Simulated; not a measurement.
# O9P3KNi, r2SCAN: a self-consistent calculation at fixed positions

Program: an electronic-structure code (development build), plane waves with its own PAW datasets. The cell is a slab in vacuum. It was generated, and needn't be a real material.

## Input

Lengths are in Å, energies in eV and positions fractional. Keys for the starting density, mixing and convergence are left out.

```yaml
crystal:
  lattice:
    - [7.53816, 0.0, 0.0]
    - [0.488914, -7.666867, 0.0]
    - [0.0, 0.0, 14.000899]
  atoms:
    - { symbol: O, position: [0.392406, 0.685107, 0.116061] }
    - { symbol: O, position: [0.662911, 0.393316, 0.14471] }
    - { symbol: O, position: [0.854522, 0.902457, 0.022426] }
    - { symbol: P, position: [0.236135, 0.802829, 0.125157] }
    - { symbol: P, position: [0.788496, 0.357406, 0.063082] }
    - { symbol: P, position: [0.867398, 0.752413, 0.090795] }
    - { symbol: O, position: [0.070256, 0.689655, 0.106738] }
    - { symbol: O, position: [0.161366, 0.867665, 0.234476] }
    - { symbol: O, position: [0.825499, 0.588527, 0.025343] }
    - { symbol: K, position: [0.30299, 0.335992, 0.098174] }
    - { symbol: O, position: [0.225919, 0.967861, 0.074562] }
    - { symbol: O, position: [0.956513, 0.259092, 0.055135] }
    - { symbol: O, position: [0.75686, 0.759147, 0.17457] }
    - { symbol: Ni, position: [0.561989, 0.604702, 0.223035] }
kpoints:
  mp_grid: { grid: [3, 3, 1], shift: [0.0, 0.0, 0.0] }
magnetization:
  spin_polarized: false
scf:
  occupations: { method: gaussian, width: 0.0253 }
  lower_state_search: "off"
hamiltonian:
  pseudopotentials: { kind: paw }
  xc: r2scan
basis:
  ecutwfc: 500
```

## Result

- Free energy: -14777.6031 eV per cell, -1055.5431 eV per atom (its zero depends on the PAW datasets)
- Energy extrapolated to zero smearing: -14777.5965 eV per cell
- Valence electrons: 96
- k-points at the start of the run: 5
- Spin: not polarised

Electrons near each atom are the smooth valence density's integral over a sphere (radii in Å: O 0.95, P 1.39, K 1.40, Ni 1.38). The spheres may overlap, only waves up to 11 Å⁻¹ are summed, and the values aren't ionic charges.

| Atom | Electrons |
|---|---|
| O 1 | 5.98 |
| O 2 | 5.87 |
| O 3 | 5.83 |
| P 4 | 9.85 |
| P 5 | 7.74 |
| P 6 | 9.93 |
| O 7 | 6.09 |
| O 8 | 5.58 |
| O 9 | 5.84 |
| K 10 | 7.79 |
| O 11 | 5.89 |
| O 12 | 5.87 |
| O 13 | 5.98 |
| Ni 14 | 17.11 |

Long-wave Fourier components of the smooth valence density, as the integral over the cell of the density times exp(-iG·r), in electrons:

| h k l | d, Å | Re | Im |
|---|---|---|---|
| 0 0 1 | 14.001 | 60.4 | -60.0 |
| 0 1 0 | 7.667 | -17.5 | 27.6 |
| 1 0 0 | 7.523 | -0.20 | 7.21 |
| 0 0 2 | 7.000 | 1.55 | -57.5 |
| 0 1 1 | 6.725 | 15.1 | 25.3 |
| 0 1 -1 | 6.725 | -30.2 | -4.52 |
| 1 0 1 | 6.627 | 11.8 | 15.1 |
| 1 0 -1 | 6.627 | 8.01 | -5.37 |
| 1 1 0 | 5.549 | 15.4 | -17.2 |
| 1 -1 0 | 5.207 | 20.5 | -12.4 |
| 0 1 2 | 5.170 | 21.5 | -2.51 |
| 0 1 -2 | 5.170 | -4.09 | -25.5 |
| 1 1 1 | 5.159 | -11.9 | -20.4 |
| 1 1 -1 | 5.159 | 18.2 | 10.8 |

This state isn't known to be the ground state. Spin polarisation was switched off, and a magnetic state may lie much lower.
